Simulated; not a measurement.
# FeO3Ba, a composed functional: a self-consistent calculation at fixed positions

Program: an electronic-structure code (development build), plane waves with its own PAW datasets. The cell is strained, with displaced atoms. It was generated, and needn't be a real material.

## Input

Lengths are in Å, energies in eV and positions fractional. Keys for the starting density, mixing and convergence are left out.

```yaml
crystal:
  lattice:
    - [4.078056, -0.019238, -0.001268]
    - [-0.019238, 4.076614, 0.014]
    - [-0.001268, 0.014, 4.058142]
  atoms:
    - { symbol: Fe, position: [0.47667, 0.553153, 0.46284], spin: 4.0 }
    - { symbol: O, position: [0.527361, 0.45488, 0.980922], spin: 0.0 }
    - { symbol: O, position: [0.963553, 0.456888, 0.508328], spin: 0.0 }
    - { symbol: O, position: [0.526274, 0.031765, 0.467284], spin: 0.0 }
    - { symbol: Ba, position: [0.024262, 0.009075, 0.023693], spin: 0.0 }
kpoints:
  mp_grid: { grid: [3, 3, 3], shift: [0, 0, 0] }
magnetization:
  spin_polarized: true
scf:
  occupations: { method: fermi_dirac, width: 0.0139 }
hamiltonian:
  pseudopotentials: { kind: paw }
  xc: { preset: r2scan0, exx: 0.35 }
basis:
  ecutwfc: 500
```

## Result

The hybrid ran on the mesh above. Its free energy and density were then corrected to a 5×5×5 mesh, by adding the change that an r2SCAN run showed between the two meshes.

- Free energy: -12153.4015 eV per cell, -2430.6803 eV per atom (its zero depends on the PAW datasets)
- Valence electrons: 44
- k-points at the start of the run: 14
- Spin: collinear
- Total spin moment of the cell: about 6.0 μB

Electrons near each atom are the smooth valence density's integral over a sphere (radii in Å: Fe 1.40, O 0.95, Ba 1.40). The spheres may overlap, only waves up to 11 Å⁻¹ are summed, and the values aren't ionic charges. The spin moments are the program's own, from other spheres that don't overlap.

| Atom | Electrons | Spin moment, μB |
|---|---|---|
| Fe 1 | 15.48 | 4.09 |
| O 2 | 5.69 | 0.37 |
| O 3 | 5.53 | 0.87 |
| O 4 | 5.72 | 0.32 |
| Ba 5 | 7.38 | 0.00 |

Long-wave Fourier components of the smooth valence density, as the integral over the cell of the density times exp(-iG·r), in electrons:

| h k l | d, Å | Re | Im |
|---|---|---|---|
| 1 0 0 | 4.078 | -12.9 | 0.29 |
| 0 1 0 | 4.076 | -11.4 | -0.04 |
| 0 0 1 | 4.058 | -12.1 | -3.91 |
| 1 -1 0 | 2.897 | 8.09 | 2.81 |
| 0 1 1 | 2.886 | 9.67 | -2.56 |
| 1 0 -1 | 2.877 | 9.70 | -2.49 |
| 1 0 1 | 2.876 | 8.81 | 2.74 |
| 1 1 0 | 2.869 | 10.2 | -2.68 |
| 0 1 -1 | 2.866 | 7.74 | -3.16 |
| 1 -1 -1 | 2.364 | 3.23 | -4.90 |
| 1 -1 1 | 2.352 | 5.28 | -7.41 |
| 1 1 1 | 2.348 | 2.94 | 0.79 |
| 1 1 -1 | 2.338 | 3.01 | 3.63 |
| 2 0 0 | 2.039 | 17.7 | 1.43 |

This state isn't known to be the ground state. The atoms' spin moments are those before the correction to the finer mesh. A hybrid can settle in a wrong state on a partly filled d or f shell, so these values are doubtful.
